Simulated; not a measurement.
# As8Zn8K8, a composed functional: a self-consistent calculation at fixed positions

Program: an electronic-structure code (development build), plane waves with its own PAW datasets. The cell is a slab in vacuum. It was generated, and needn't be a real material.

## Input

Lengths are in Å, energies in eV and positions fractional. Keys for the starting density, mixing and convergence are left out.

```yaml
crystal:
  lattice:
    - [7.920715, 0.0, 0.0]
    - [-0.162087, -4.603818, 0.0]
    - [0.0, 0.0, 33.49559485]
  atoms:
    - { symbol: As, position: [0.214298, 0.486586, 0.2541889] }
    - { symbol: As, position: [0.189531, 0.468831, 0.39590576] }
    - { symbol: As, position: [0.180352, 0.482458, 0.53694425] }
    - { symbol: As, position: [0.163941, 0.420958, 0.6770454] }
    - { symbol: As, position: [0.780714, 0.993562, 0.32815763] }
    - { symbol: As, position: [0.757461, 0.966781, 0.46187772] }
    - { symbol: As, position: [0.764674, 0.957886, 0.59996359] }
    - { symbol: As, position: [0.717744, 0.919736, 0.74623529] }
    - { symbol: Zn, position: [0.999241, 0.005754, 0.2541182] }
    - { symbol: Zn, position: [0.988724, 0.96716, 0.39703057] }
    - { symbol: Zn, position: [0.960043, 0.959054, 0.53221704] }
    - { symbol: Zn, position: [0.945736, 0.932304, 0.67744496] }
    - { symbol: Zn, position: [0.98454, 0.469963, 0.3251645] }
    - { symbol: Zn, position: [0.957853, 0.463565, 0.46444587] }
    - { symbol: Zn, position: [0.963283, 0.457994, 0.6058156] }
    - { symbol: Zn, position: [0.939089, 0.414942, 0.7459104] }
    - { symbol: K, position: [0.636363, 0.477428, 0.25376471] }
    - { symbol: K, position: [0.629723, 0.475022, 0.39548555] }
    - { symbol: K, position: [0.595601, 0.47421, 0.53380337] }
    - { symbol: K, position: [0.591416, 0.414413, 0.67770153] }
    - { symbol: K, position: [0.339329, 0.979194, 0.3247983] }
    - { symbol: K, position: [0.329651, 0.951322, 0.46718957] }
    - { symbol: K, position: [0.327082, 0.953817, 0.60507368] }
    - { symbol: K, position: [0.313656, 0.938709, 0.74324931] }
kpoints:
  mp_grid: { grid: [3, 4, 1], shift: [0.5, 0.0, 0.0] }
magnetization:
  spin_polarized: false
scf:
  occupations: { method: gaussian, width: 0.1054 }
  lower_state_search: "off"
hamiltonian:
  pseudopotentials: { kind: paw }
  xc: { exchange: r2scan, correlation: pbe }
efield:
  axis: 3
  dipole_correction: true
  amplitude: -0.049
basis:
  ecutwfc: 500
```

## Result

- Free energy: -77859.1367 eV per cell, -3244.1307 eV per atom (its zero depends on the PAW datasets)
- Energy extrapolated to zero smearing: -77859.1367 eV per cell
- Valence electrons: 288
- k-points at the start of the run: 7
- Spin: not polarised

Electrons near each atom are the smooth valence density's integral over a sphere (radii in Å: As 1.40, Zn 1.40, K 1.40). The spheres may overlap, only waves up to 11 Å⁻¹ are summed, and the values aren't ionic charges.

| Atom | Electrons |
|---|---|
| As 1 | 13.82 |
| As 2 | 13.93 |
| As 3 | 13.93 |
| As 4 | 13.92 |
| As 5 | 13.94 |
| As 6 | 13.95 |
| As 7 | 13.94 |
| As 8 | 13.83 |
| Zn 9 | 10.81 |
| Zn 10 | 10.88 |
| Zn 11 | 10.86 |
| Zn 12 | 10.82 |
| Zn 13 | 10.86 |
| Zn 14 | 10.86 |
| Zn 15 | 10.84 |
| Zn 16 | 10.80 |
| K 17 | 7.82 |
| K 18 | 7.84 |
| K 19 | 7.85 |
| K 20 | 7.84 |
| K 21 | 7.84 |
| K 22 | 7.84 |
| K 23 | 7.85 |
| K 24 | 7.84 |

Long-wave Fourier components of the smooth valence density, as its integral over the cell times exp(-iG·r), in electrons:

| h k l | d, Å | Re | Im |
|---|---|---|---|
| 0 0 1 | 33.496 | -161 | -0.03 |
| 0 0 2 | 16.748 | -29.8 | 1.37 |
| 0 0 3 | 11.165 | 45.2 | -2.92 |
| 0 0 4 | 8.374 | 31.7 | 1.64 |
| 1 0 0 | 7.916 | 72.2 | 14.8 |
| 1 0 1 | 7.704 | -56.3 | -13.4 |
| 1 0 -1 | 7.704 | -29.1 | -4.81 |
| 1 0 2 | 7.157 | -6.83 | 1.27 |
| 1 0 -2 | 7.157 | -2.55 | -0.29 |
| 0 0 5 | 6.699 | -19.9 | 2.70 |
| 1 0 3 | 6.457 | 27.3 | 3.38 |
| 1 0 -3 | 6.457 | 1.37 | -1.76 |
| 1 0 4 | 5.753 | 8.11 | 2.37 |
| 1 0 -4 | 5.753 | -3.97 | -0.09 |

This state isn't known to be the ground state.
